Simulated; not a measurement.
# Pr2S6Yb2, PBE: a self-consistent calculation at fixed positions

Program: an electronic-structure code (development build), plane waves with its own PAW datasets. The cell is a known structure type with other elements put in, then strained and with its atoms displaced. It was generated, and needn't be a real material.

## Input

Lengths are in Å, energies in eV and positions fractional. Keys for the starting density, mixing and convergence are left out.

```yaml
crystal:
  lattice:
    - [3.666573, -0.02268, -0.17119]
    - [1.870152, -6.425353, 0.152498]
    - [0.420727, 0.359995, -9.715908]
  atoms:
    - { symbol: Pr, position: [0.691739, 0.521258, 0.783391] }
    - { symbol: Pr, position: [0.268358, 0.500216, 0.259464] }
    - { symbol: S, position: [0.389914, 0.353968, 0.963561] }
    - { symbol: S, position: [0.67905, 0.711898, 0.446317] }
    - { symbol: S, position: [0.623426, 0.700324, 0.060756] }
    - { symbol: S, position: [0.348022, 0.311864, 0.569754] }
    - { symbol: Yb, position: [0.965059, 0.006827, 0.013949] }
    - { symbol: Yb, position: [0.918601, 0.021573, 0.489893] }
    - { symbol: S, position: [0.986383, 0.824134, 0.776125] }
    - { symbol: S, position: [0.899795, 0.166793, 0.262576] }
kpoints:
  mp_grid: { grid: [5, 3, 2], shift: [0.5, 0.5, 0.5] }
magnetization:
  spin_polarized: true
scf:
  occupations: { method: fermi_dirac, width: 0.0145 }
hamiltonian:
  pseudopotentials: { kind: paw }
  xc: pbe
basis:
  ecutwfc: 420
```

## Result

- Free energy: -46888.0883 eV per cell, -4688.8088 eV per atom (its zero depends on the PAW datasets)
- Energy extrapolated to zero smearing: -46888.0828 eV per cell
- Valence electrons: 110
- k-points at the start of the run: 15
- Spin: collinear
- Total spin moment of the cell: about 2.0 μB

Electrons near each atom are the smooth valence density's integral over a sphere (radii in Å: Pr 1.40, S 1.32, Yb 1.40). The spheres may overlap, only waves up to 11 Å⁻¹ are summed, and the values aren't ionic charges. The spin moments are the program's own, from other spheres that don't overlap.

| Atom | Electrons | Spin moment, μB |
|---|---|---|
| Pr 1 | 10.53 | 1.56 |
| Pr 2 | 10.40 | 1.80 |
| S 3 | 5.45 | -0.09 |
| S 4 | 5.41 | -0.08 |
| S 5 | 5.39 | -0.10 |
| S 6 | 5.38 | -0.08 |
| Yb 7 | 22.10 | -0.44 |
| Yb 8 | 22.20 | -0.49 |
| S 9 | 5.46 | -0.09 |
| S 10 | 5.52 | -0.06 |

Long-wave Fourier components of the smooth valence density, as its integral over the cell times exp(-iG·r), in electrons:

| h k l | d, Å | Re | Im |
|---|---|---|---|
| 0 0 1 | 9.665 | 2.43 | -4.02 |
| 0 1 0 | 6.400 | 19.3 | -1.24 |
| 0 1 -1 | 5.530 | 1.30 | 7.09 |
| 0 1 1 | 5.161 | -6.30 | -0.26 |
| 0 0 2 | 4.833 | 27.6 | 4.19 |
| 0 1 -2 | 4.004 | 45.7 | 0.11 |
| 0 1 2 | 3.725 | 40.1 | -7.15 |
| 1 1 0 | 3.531 | 34.8 | 12.8 |
| 1 0 0 | 3.499 | 27.3 | 15.0 |
| 1 0 1 | 3.409 | -6.43 | -7.00 |
| 1 1 1 | 3.390 | 9.09 | -7.58 |
| 1 1 -1 | 3.247 | -1.64 | -1.50 |
| 0 0 3 | 3.222 | -2.44 | -6.77 |
| 0 2 0 | 3.200 | 33.9 | -6.00 |

This state isn't known to be the ground state. An open f shell has many self-consistent states, and a run often ends in a higher one.
